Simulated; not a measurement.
# FeSn2S4, PBE: a self-consistent calculation at fixed positions

Program: an electronic-structure code (development build), plane waves with its own PAW datasets. The cell is a known structure type with other elements put in, then strained and with its atoms displaced. It was generated, and needn't be a real material.

## Input

Lengths are in Å, energies in eV and positions fractional. Keys for the starting density, mixing and convergence are left out.

```yaml
crystal:
  lattice:
    - [3.898938, 0.060475, 0.02528]
    - [-1.897096, 3.416712, -0.0521]
    - [0.08341, -0.150333, 12.729376]
  atoms:
    - { symbol: Fe, position: [0.994915, 0.979754, 0.479416] }
    - { symbol: Sn, position: [0.396579, 0.730184, 0.214644] }
    - { symbol: Sn, position: [0.642151, 0.282473, 0.800648] }
    - { symbol: S, position: [0.324338, 0.674337, 0.884084] }
    - { symbol: S, position: [0.645106, 0.306903, 0.135149] }
    - { symbol: S, position: [0.369966, 0.718386, 0.378733] }
    - { symbol: S, position: [0.655898, 0.364975, 0.601991] }
kpoints:
  mp_grid: { grid: [5, 5, 2], shift: [0.5, 0.0, 0.5] }
magnetization:
  spin_polarized: false
scf:
  occupations: { method: fermi_dirac }
  lower_state_search: "off"
hamiltonian:
  pseudopotentials: { kind: paw }
  xc: pbe
basis:
  ecutwfc: 420
```

## Result

- Free energy: -20134.5677 eV per cell, -2876.3668 eV per atom (its zero depends on the PAW datasets)
- Energy extrapolated to zero smearing: -20134.4311 eV per cell
- Valence electrons: 68
- k-points at the start of the run: 25
- Spin: not polarised

Electrons near each atom are the smooth valence density's integral over a sphere (radii in Å: Fe 1.40, Sn 1.40, S 1.32). The spheres may overlap, only waves up to 11 Å⁻¹ are summed, and the values aren't ionic charges.

| Atom | Electrons |
|---|---|
| Fe 1 | 15.08 |
| Sn 2 | 12.71 |
| Sn 3 | 12.28 |
| S 4 | 5.38 |
| S 5 | 5.43 |
| S 6 | 5.57 |
| S 7 | 5.13 |

Long-wave Fourier components of the smooth valence density, as its integral over the cell times exp(-iG·r), in electrons:

| h k l | d, Å | Re | Im |
|---|---|---|---|
| 0 0 1 | 12.726 | -9.06 | -3.36 |
| 0 0 2 | 6.363 | -4.65 | 5.87 |
| 0 0 3 | 4.242 | -28.4 | -1.08 |
| 0 1 0 | 3.445 | 3.75 | 2.29 |
| 1 0 0 | 3.438 | -8.07 | 1.90 |
| 1 -1 0 | 3.348 | -4.18 | -0.89 |
| 0 1 -1 | 3.345 | -28.7 | 0.63 |
| 1 0 1 | 3.319 | -25.6 | 0.66 |
| 1 0 -1 | 3.319 | -3.56 | -1.28 |
| 0 1 1 | 3.306 | 3.93 | -5.58 |
| 1 -1 1 | 3.256 | -1.63 | -0.39 |
| 1 -1 -1 | 3.220 | -28.0 | 3.12 |
| 0 0 4 | 3.182 | 7.05 | 4.32 |
| 0 1 -2 | 3.060 | 14.5 | -2.54 |

This state isn't known to be the ground state.
